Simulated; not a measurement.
# Hg2Tb2Cs2Se6, PBE: a self-consistent calculation at fixed positions

Program: an electronic-structure code (development build), plane waves with its own PAW datasets. The cell is a known structure type with other elements put in, then strained and with its atoms displaced. It was generated, and needn't be a real material.

## Input

Lengths are in Å, energies in eV and positions fractional. Keys for the starting density, mixing and convergence are left out.

```yaml
crystal:
  lattice:
    - [4.310902, 0.004524, 0.045933]
    - [2.147244, -7.818985, -0.02384]
    - [-0.119043, -0.066872, -11.395582]
  atoms:
    - { symbol: Hg, position: [0.473551, 0.073022, 0.751478] }
    - { symbol: Hg, position: [0.535414, 0.90139, 0.252868] }
    - { symbol: Tb, position: [0.987746, 0.005271, 0.003318] }
    - { symbol: Tb, position: [0.9861, 0.006226, 0.499035] }
    - { symbol: Cs, position: [0.722922, 0.52697, 0.758092] }
    - { symbol: Cs, position: [0.267229, 0.464999, 0.25159] }
    - { symbol: Se, position: [0.381538, 0.260652, 0.94131] }
    - { symbol: Se, position: [0.602365, 0.763676, 0.440331] }
    - { symbol: Se, position: [0.637087, 0.755574, 0.053521] }
    - { symbol: Se, position: [0.381502, 0.251869, 0.554011] }
    - { symbol: Se, position: [0.041486, 0.88317, 0.744082] }
    - { symbol: Se, position: [0.911193, 0.125222, 0.249768] }
kpoints:
  mp_grid: { grid: [4, 3, 2], shift: [0.5, 0.0, 0.0] }
magnetization:
  spin_polarized: false
scf:
  occupations: { method: fermi_dirac }
  lower_state_search: "off"
hamiltonian:
  pseudopotentials: { kind: paw }
  xc: pbe
basis:
  ecutwfc: 420
```

## Result

- Free energy: -91673.9324 eV per cell, -7639.4944 eV per atom (its zero depends on the PAW datasets)
- Energy extrapolated to zero smearing: -91673.0783 eV per cell
- Valence electrons: 192
- k-points at the start of the run: 12
- Spin: not polarised

Electrons near each atom are the smooth valence density's integral over a sphere (radii in Å: Hg 1.40, Tb 1.40, Cs 1.40, Se 1.40). The spheres may overlap, only waves up to 11 Å⁻¹ are summed, and the values aren't ionic charges.

| Atom | Electrons |
|---|---|
| Hg 1 | 18.69 |
| Hg 2 | 18.73 |
| Tb 3 | 16.74 |
| Tb 4 | 16.76 |
| Cs 5 | 6.70 |
| Cs 6 | 6.68 |
| Se 7 | 15.01 |
| Se 8 | 15.15 |
| Se 9 | 15.05 |
| Se 10 | 15.02 |
| Se 11 | 15.11 |
| Se 12 | 15.05 |

Long-wave Fourier components of the smooth valence density, as its integral over the cell times exp(-iG·r), in electrons:

| h k l | d, Å | Re | Im |
|---|---|---|---|
| 0 0 1 | 11.393 | -0.34 | -0.56 |
| 0 1 0 | 7.821 | 74.0 | 0.27 |
| 0 1 1 | 6.484 | 13.6 | 0.39 |
| 0 1 -1 | 6.413 | -18.0 | -0.47 |
| 0 0 2 | 5.697 | -0.25 | 1.61 |
| 0 1 2 | 4.631 | -6.10 | -3.69 |
| 0 1 -2 | 4.579 | -6.51 | -1.42 |
| 1 0 0 | 4.157 | -17.7 | 6.69 |
| 1 1 0 | 4.153 | -12.6 | 4.74 |
| 1 0 -1 | 3.935 | -17.2 | 1.66 |
| 1 1 -1 | 3.924 | 21.1 | 2.04 |
| 0 2 0 | 3.910 | 0.70 | 5.62 |
| 1 1 1 | 3.881 | -23.5 | 0.43 |
| 1 0 1 | 3.876 | 19.9 | 2.90 |

This state isn't known to be the ground state.
